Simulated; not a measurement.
# Ba2BiInO6, a composed functional: a self-consistent calculation at fixed positions

Program: an electronic-structure code (development build), plane waves with its own PAW datasets. The cell is a known structure type with other elements put in, at an estimated volume. It was generated, and needn't be a real material.

## Input

Lengths are in Å, energies in eV and positions fractional. Keys for the starting density, mixing and convergence are left out.

```yaml
crystal:
  lattice:
    - [-4.323206, 4.323227, 0.0]
    - [4.323206, 0.0, 4.323227]
    - [4.323206, 4.323227, 0.0]
  atoms:
    - { symbol: Ba, position: [0.25, 0.5, 0.25] }
    - { symbol: Ba, position: [0.75, 0.5, 0.75] }
    - { symbol: Bi, position: [0.0, 0.0, 0.0] }
    - { symbol: In, position: [0.5, 0.0, 0.5] }
    - { symbol: O, position: [0.73129, 0.0, 0.26871] }
    - { symbol: O, position: [0.26871, 0.0, 0.26871] }
    - { symbol: O, position: [0.26871, 0.0, 0.73129] }
    - { symbol: O, position: [0.73129, 0.0, 0.73129] }
    - { symbol: O, position: [0.26871, 0.53742, 0.73129] }
    - { symbol: O, position: [0.73129, 0.46258, 0.26871] }
kpoints:
  mp_grid: { grid: [4, 4, 4], shift: [0.0, 0.0, 0.0] }
magnetization:
  spin_polarized: false
scf:
  occupations: { method: gaussian, width: 0.0143 }
  lower_state_search: "off"
hamiltonian:
  pseudopotentials: { kind: paw }
  xc: { exchange: r2scan, correlation: pbe }
basis:
  ecutwfc: 500
```

## Result

- Free energy: -33363.7121 eV per cell, -3336.3712 eV per atom (its zero depends on the PAW datasets)
- Energy extrapolated to zero smearing: -33363.7113 eV per cell
- Valence electrons: 84
- k-points at the start of the run: 8
- Spin: not polarised

Electrons near each atom are the smooth valence density's integral over a sphere (radii in Å: Ba 1.40, Bi 1.40, In 1.40, O 0.95). The spheres may overlap, only waves up to 11 Å⁻¹ are summed, and the values aren't ionic charges.

| Atom | Electrons |
|---|---|
| Ba 1 | 7.31 |
| Ba 2 | 7.31 |
| Bi 3 | 12.55 |
| In 4 | 12.34 |
| O 5 | 5.66 |
| O 6 | 5.66 |
| O 7 | 5.66 |
| O 8 | 5.66 |
| O 9 | 5.66 |
| O 10 | 5.66 |

Long-wave Fourier components of the smooth valence density, as its integral over the cell times exp(-iG·r), in electrons:

| h k l | d, Å | Re | Im |
|---|---|---|---|
| 0 0 1 | 4.992 | -2.83 | 0.00 |
| 0 1 1 | 4.992 | -2.83 | 0.00 |
| 1 0 0 | 4.992 | -2.83 | 0.00 |
| 1 -1 0 | 4.992 | -2.83 | 0.00 |
| 0 1 0 | 4.323 | 19.7 | 0.00 |
| 1 0 1 | 4.323 | 19.7 | 0.00 |
| 1 -1 -1 | 4.323 | 19.7 | 0.00 |
| 0 1 2 | 3.057 | 13.8 | 0.00 |
| 1 0 -1 | 3.057 | 13.8 | 0.00 |
| 1 1 1 | 3.057 | 13.8 | 0.00 |
| 1 -2 -1 | 3.057 | 13.8 | 0.00 |
| 1 -1 1 | 3.057 | 13.8 | 0.00 |
| 2 -1 0 | 3.057 | 13.8 | 0.00 |
| 0 1 -1 | 2.607 | 0.99 | 0.00 |

This state isn't known to be the ground state.
